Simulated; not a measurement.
# Zn4F8, a composed functional: a self-consistent calculation at fixed positions

Program: an electronic-structure code (development build), plane waves with its own PAW datasets. The cell is strained, with displaced atoms. It was generated, and needn't be a real material.

## Input

Lengths are in Å, energies in eV and positions fractional. Keys for the starting density, mixing and convergence are left out.

```yaml
crystal:
  lattice:
    - [4.843396, -0.015022, 0.013898]
    - [-0.015022, 4.858067, -0.023409]
    - [0.018519, -0.031191, 6.437672]
  atoms:
    - { symbol: Zn, position: [0.972845, 0.000883, 0.014263] }
    - { symbol: Zn, position: [0.000404, 0.979778, 0.497601] }
    - { symbol: Zn, position: [0.477409, 0.513488, 0.247336] }
    - { symbol: Zn, position: [0.484572, 0.513337, 0.755966] }
    - { symbol: F, position: [0.292105, 0.332749, 0.991486] }
    - { symbol: F, position: [0.257093, 0.275405, 0.50236] }
    - { symbol: F, position: [0.179653, 0.786737, 0.264034] }
    - { symbol: F, position: [0.218242, 0.791971, 0.753746] }
    - { symbol: F, position: [0.686954, 0.735077, 0.019397] }
    - { symbol: F, position: [0.688028, 0.682012, 0.508672] }
    - { symbol: F, position: [0.795504, 0.208253, 0.248033] }
    - { symbol: F, position: [0.786925, 0.176721, 0.747056] }
kpoints:
  mp_grid: { grid: [4, 4, 3], shift: [0.0, 0.0, 0.0] }
magnetization:
  spin_polarized: false
scf:
  occupations: { method: tetrahedron }
  lower_state_search: "off"
hamiltonian:
  pseudopotentials: { kind: paw }
  xc: { exchange: { pbe: 0.78, rpw86: 0.22 }, correlation: pbesol }
basis:
  ecutwfc: 420
```

## Result

- Free energy: -19820.2843 eV per cell, -1651.6904 eV per atom (its zero depends on the PAW datasets)
- Valence electrons: 104
- k-points at the start of the run: 26
- Spin: not polarised

Electrons near each atom are the smooth valence density's integral over a sphere (radii in Å: Zn 1.40, F 0.96). The spheres may overlap, only waves up to 11 Å⁻¹ are summed, and the values aren't ionic charges.

| Atom | Electrons |
|---|---|
| Zn 1 | 11.35 |
| Zn 2 | 11.49 |
| Zn 3 | 11.25 |
| Zn 4 | 11.46 |
| F 5 | 6.71 |
| F 6 | 6.71 |
| F 7 | 6.73 |
| F 8 | 6.72 |
| F 9 | 6.74 |
| F 10 | 6.71 |
| F 11 | 6.71 |
| F 12 | 6.69 |

Long-wave Fourier components of the smooth valence density, as its integral over the cell times exp(-iG·r), in electrons:

| h k l | d, Å | Re | Im |
|---|---|---|---|
| 0 0 1 | 6.437 | -0.03 | -1.05 |
| 0 1 0 | 4.858 | 0.20 | 3.66 |
| 1 0 0 | 4.843 | 0.44 | -1.14 |
| 0 1 -1 | 3.896 | -1.12 | -0.42 |
| 1 0 1 | 3.881 | -1.31 | -0.61 |
| 0 1 1 | 3.860 | -0.27 | -0.16 |
| 1 0 -1 | 3.860 | -3.17 | 4.69 |
| 1 -1 0 | 3.440 | 38.4 | 8.22 |
| 1 1 0 | 3.419 | 39.2 | 3.52 |
| 0 0 2 | 3.219 | -0.25 | -1.57 |
| 1 -1 1 | 3.048 | -0.80 | 4.51 |
| 1 1 -1 | 3.023 | 0.15 | 5.21 |
| 1 -1 -1 | 3.021 | 1.20 | 6.41 |
| 1 1 1 | 3.016 | 0.77 | 3.68 |

This state isn't known to be the ground state.
